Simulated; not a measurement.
# Ba3In2Br2O5, PBE: a self-consistent calculation at fixed positions

Program: an electronic-structure code (development build), plane waves with its own PAW datasets. The cell is strained, with displaced atoms. It was generated, and needn't be a real material.

## Input

Lengths are in Å, energies in eV and positions fractional. Keys for the starting density, mixing and convergence are left out.

```yaml
crystal:
  lattice:
    - [0.038571, 4.167034, -0.018427]
    - [4.239688, 0.038571, 0.007218]
    - [2.117199, 2.158792, -12.755132]
  atoms:
    - { symbol: Ba, position: [0.534474, 0.482729, 0.993869] }
    - { symbol: Ba, position: [0.346689, 0.36258, 0.317982] }
    - { symbol: Ba, position: [0.663226, 0.674348, 0.681799] }
    - { symbol: In, position: [0.090021, 0.102342, 0.848065] }
    - { symbol: In, position: [0.885265, 0.920239, 0.157407] }
    - { symbol: Br, position: [0.167296, 0.224936, 0.582827] }
    - { symbol: Br, position: [0.777544, 0.830437, 0.402369] }
    - { symbol: O, position: [0.554514, 0.02343, 0.837233] }
    - { symbol: O, position: [0.052541, 0.63312, 0.817728] }
    - { symbol: O, position: [0.391439, 0.877617, 0.207075] }
    - { symbol: O, position: [0.941438, 0.413631, 0.182186] }
    - { symbol: O, position: [0.071661, 0.959318, 0.999404] }
kpoints:
  mp_grid: { grid: [5, 4, 2], shift: [0.5, 0.0, 0.0] }
magnetization:
  spin_polarized: false
scf:
  occupations: { method: fermi_dirac }
  lower_state_search: "off"
hamiltonian:
  pseudopotentials: { kind: paw }
  xc: pbe
basis:
  ecutwfc: 420
```

## Result

- Free energy: -37458.8599 eV per cell, -3121.5717 eV per atom (its zero depends on the PAW datasets)
- Energy extrapolated to zero smearing: -37458.8598 eV per cell
- Valence electrons: 100
- k-points at the start of the run: 22
- Spin: not polarised

Electrons near each atom are the smooth valence density's integral over a sphere (radii in Å: Ba 1.40, In 1.40, Br 1.40, O 0.95). The spheres may overlap, only waves up to 11 Å⁻¹ are summed, and the values aren't ionic charges.

| Atom | Electrons |
|---|---|
| Ba 1 | 7.36 |
| Ba 2 | 7.50 |
| Ba 3 | 7.42 |
| In 4 | 11.97 |
| In 5 | 11.72 |
| Br 6 | 6.16 |
| Br 7 | 6.20 |
| O 8 | 5.69 |
| O 9 | 5.65 |
| O 10 | 5.67 |
| O 11 | 5.64 |
| O 12 | 5.72 |

Long-wave Fourier components of the smooth valence density, as its integral over the cell times exp(-iG·r), in electrons:

| h k l | d, Å | Re | Im |
|---|---|---|---|
| 0 0 1 | 12.749 | 19.9 | -1.12 |
| 0 0 2 | 6.375 | -15.1 | 3.58 |
| 0 0 3 | 4.250 | -15.2 | 5.89 |
| 0 1 0 | 4.184 | 13.2 | 3.94 |
| 0 1 1 | 4.179 | 11.8 | 2.22 |
| 1 0 1 | 4.118 | 12.1 | 0.27 |
| 1 0 0 | 4.106 | 12.3 | -0.70 |
| 0 1 -1 | 3.799 | 6.23 | 0.55 |
| 0 1 2 | 3.788 | 4.86 | -0.66 |
| 1 0 2 | 3.754 | 7.42 | -3.47 |
| 1 0 -1 | 3.728 | 4.28 | -1.93 |
| 0 1 -2 | 3.266 | -6.01 | -6.31 |
| 0 1 3 | 3.254 | -6.81 | 1.49 |
| 1 0 3 | 3.241 | -6.35 | -2.47 |

This state isn't known to be the ground state.
